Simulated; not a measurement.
# K2, PBE: a self-consistent calculation at fixed positions

Program: an electronic-structure code (development build), plane waves with its own PAW datasets. The system is an isolated atom, molecule or cluster in a periodic box.

## Input

Lengths are in Å, energies in eV and positions fractional. Keys for the starting density, mixing and convergence are left out.

```yaml
crystal:
  lattice:
    - [13.442508, 0.0, 0.0]
    - [0.0, 8.314536, 0.0]
    - [0.0, 0.0, 9.773867]
  atoms:
    - { symbol: K, position: [0.919388, 0.778717, 0.204799] }
    - { symbol: K, position: [0.623157, 0.548439, 0.129] }
kpoints:
  mp_grid: { grid: [1, 1, 1], shift: [0.0, 0.0, 0.0] }
magnetization:
  spin_polarized: false
scf:
  occupations: { method: fermi_dirac }
  lower_state_search: "off"
hamiltonian:
  pseudopotentials: { kind: paw }
  xc: pbe
basis:
  ecutwfc: 420
```

## Result

- Free energy: -3074.6783 eV per cell, -1537.3391 eV per atom (its zero depends on the PAW datasets)
- Energy extrapolated to zero smearing: -3074.6677 eV per cell
- Valence electrons: 18
- k-points at the start of the run: 1
- Spin: not polarised

Electrons near each atom are the smooth valence density's integral over a sphere (radii in Å: K 1.40). The spheres may overlap, only waves up to 11 Å⁻¹ are summed, and the values aren't ionic charges.

| Atom | Electrons |
|---|---|
| K 1 | 7.78 |
| K 2 | 7.78 |

Long-wave Fourier components of the smooth valence density, as its integral over the cell times exp(-iG·r), in electrons:

| h k l | d, Å | Re | Im |
|---|---|---|---|
| 1 0 0 | 13.443 | 1.39 | 10.4 |
| 0 0 1 | 9.774 | 7.98 | -13.9 |
| 0 1 0 | 8.315 | -6.16 | 10.2 |
| 1 0 1 | 7.905 | 5.92 | 2.42 |
| 1 0 -1 | 7.905 | -9.70 | 7.46 |
| 1 1 0 | 7.071 | 0.94 | 0.41 |
| 1 -1 0 | 7.071 | 11.7 | -9.37 |
| 2 0 0 | 6.721 | 3.87 | -1.06 |
| 0 1 1 | 6.333 | 4.15 | 7.50 |
| 0 1 -1 | 6.333 | -13.2 | -0.28 |
| 1 1 1 | 5.729 | 3.50 | -2.61 |
| 1 1 -1 | 5.729 | -0.26 | -2.31 |
| 1 -1 1 | 5.729 | -2.00 | -12.9 |
| 1 -1 -1 | 5.729 | 13.4 | 5.24 |

This state isn't known to be the ground state.
